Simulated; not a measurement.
# S16Cu8La8, a composed functional: a self-consistent calculation at fixed positions

Program: an electronic-structure code (development build), plane waves with its own PAW datasets. The cell is a slab in vacuum. It was generated, and needn't be a real material.

## Input

Lengths are in Å, energies in eV and positions fractional. Keys for the starting density, mixing and convergence are left out.

```yaml
crystal:
  lattice:
    - [7.167082, 0.0, 0.0]
    - [0.272569, -7.62287, 0.0]
    - [0.0, 0.0, 22.94842]
  atoms:
    - { symbol: S, position: [0.127595, 0.253112, 0.188777] }
    - { symbol: S, position: [0.299645, 0.241904, 0.45853] }
    - { symbol: S, position: [0.583311, 0.720293, 0.133679] }
    - { symbol: S, position: [0.816947, 0.750118, 0.410261] }
    - { symbol: S, position: [0.081014, 0.823515, 0.113915] }
    - { symbol: S, position: [0.286722, 0.742505, 0.410756] }
    - { symbol: S, position: [0.58782, 0.262122, 0.169456] }
    - { symbol: S, position: [0.821244, 0.271387, 0.4675] }
    - { symbol: S, position: [0.272877, 0.367426, 0.015186] }
    - { symbol: S, position: [0.462443, 0.374695, 0.311129] }
    - { symbol: S, position: [0.471775, 0.879075, 0.25855] }
    - { symbol: S, position: [0.68897, 0.920781, 0.563426] }
    - { symbol: S, position: [0.950252, 0.602818, 0.254802] }
    - { symbol: S, position: [0.22448, 0.661737, 0.544544] }
    - { symbol: S, position: [0.741092, 0.094825, 0.031337] }
    - { symbol: S, position: [0.903923, 0.164486, 0.321312] }
    - { symbol: Cu, position: [0.280648, 0.141251, 0.263757] }
    - { symbol: Cu, position: [0.470539, 0.185415, 0.546942] }
    - { symbol: Cu, position: [0.460952, 0.652403, 0.031586] }
    - { symbol: Cu, position: [0.687152, 0.655283, 0.312172] }
    - { symbol: Cu, position: [0.944964, 0.838423, 0.019551] }
    - { symbol: Cu, position: [0.163318, 0.831869, 0.31886] }
    - { symbol: Cu, position: [0.772773, 0.331668, 0.274998] }
    - { symbol: Cu, position: [0.949107, 0.384811, 0.570211] }
    - { symbol: La, position: [0.355891, 0.038319, 0.097014] }
    - { symbol: La, position: [0.585115, 0.070243, 0.376983] }
    - { symbol: La, position: [0.370964, 0.584996, 0.214859] }
    - { symbol: La, position: [0.559219, 0.586333, 0.493755] }
    - { symbol: La, position: [0.835639, 0.983028, 0.194626] }
    - { symbol: La, position: [0.062689, 0.984371, 0.476053] }
    - { symbol: La, position: [0.855609, 0.446612, 0.076421] }
    - { symbol: La, position: [0.065864, 0.437689, 0.382224] }
kpoints:
  mp_grid: { grid: [3, 3, 1], shift: [0.5, 0.0, 0.0] }
magnetization:
  spin_polarized: false
scf:
  occupations: { method: fermi_dirac }
  lower_state_search: "off"
hamiltonian:
  pseudopotentials: { kind: paw }
  xc: { exchange: slater, correlation: pbe }
basis:
  ecutwfc: 420
```

## Result

- Free energy: -113946.6695 eV per cell, -3560.8334 eV per atom (its zero depends on the PAW datasets)
- Energy extrapolated to zero smearing: -113946.6081 eV per cell
- Valence electrons: 336
- k-points at the start of the run: 5
- Spin: not polarised

Electrons near each atom are the smooth valence density's integral over a sphere (radii in Å: S 1.32, Cu 1.40, La 1.40). The spheres may overlap, only waves up to 11 Å⁻¹ are summed, and the values aren't ionic charges.

| Atom | Electrons |
|---|---|
| S 1 | 5.25 |
| S 2 | 5.33 |
| S 3 | 5.28 |
| S 4 | 5.23 |
| S 5 | 5.30 |
| S 6 | 5.26 |
| S 7 | 5.21 |
| S 8 | 5.23 |
| S 9 | 4.99 |
| S 10 | 5.29 |
| S 11 | 5.32 |
| S 12 | 5.00 |
| S 13 | 5.16 |
| S 14 | 5.09 |
| S 15 | 5.08 |
| S 16 | 5.76 |
| Cu 17 | 18.51 |
| Cu 18 | 18.10 |
| Cu 19 | 18.02 |
| Cu 20 | 18.39 |
| Cu 21 | 18.17 |
| Cu 22 | 18.19 |
| Cu 23 | 19.06 |
| Cu 24 | 17.86 |
| La 25 | 8.13 |
| La 26 | 8.11 |
| La 27 | 8.28 |
| La 28 | 8.11 |
| La 29 | 8.14 |
| La 30 | 8.18 |
| La 31 | 7.97 |
| La 32 | 8.13 |

Long-wave Fourier components of the smooth valence density, as its integral over the cell times exp(-iG·r), in electrons:

| h k l | d, Å | Re | Im |
|---|---|---|---|
| 0 0 1 | 22.948 | -43.0 | -162 |
| 0 0 2 | 11.474 | 23.2 | -10.5 |
| 0 0 3 | 7.649 | 33.7 | 31.2 |
| 0 1 0 | 7.623 | -1.79 | -0.71 |
| 0 1 1 | 7.234 | 14.1 | 32.0 |
| 0 1 -1 | 7.234 | -1.89 | 42.5 |
| 1 0 0 | 7.162 | -3.26 | 7.88 |
| 1 0 1 | 6.837 | -0.54 | 4.11 |
| 1 0 -1 | 6.837 | -3.09 | -4.78 |
| 0 1 2 | 6.349 | -17.2 | 12.9 |
| 0 1 -2 | 6.349 | 11.9 | 11.5 |
| 1 0 2 | 6.076 | 2.59 | 7.20 |
| 1 0 -2 | 6.076 | -0.94 | -6.89 |
| 0 0 4 | 5.737 | 61.9 | -97.2 |

This state isn't known to be the ground state.
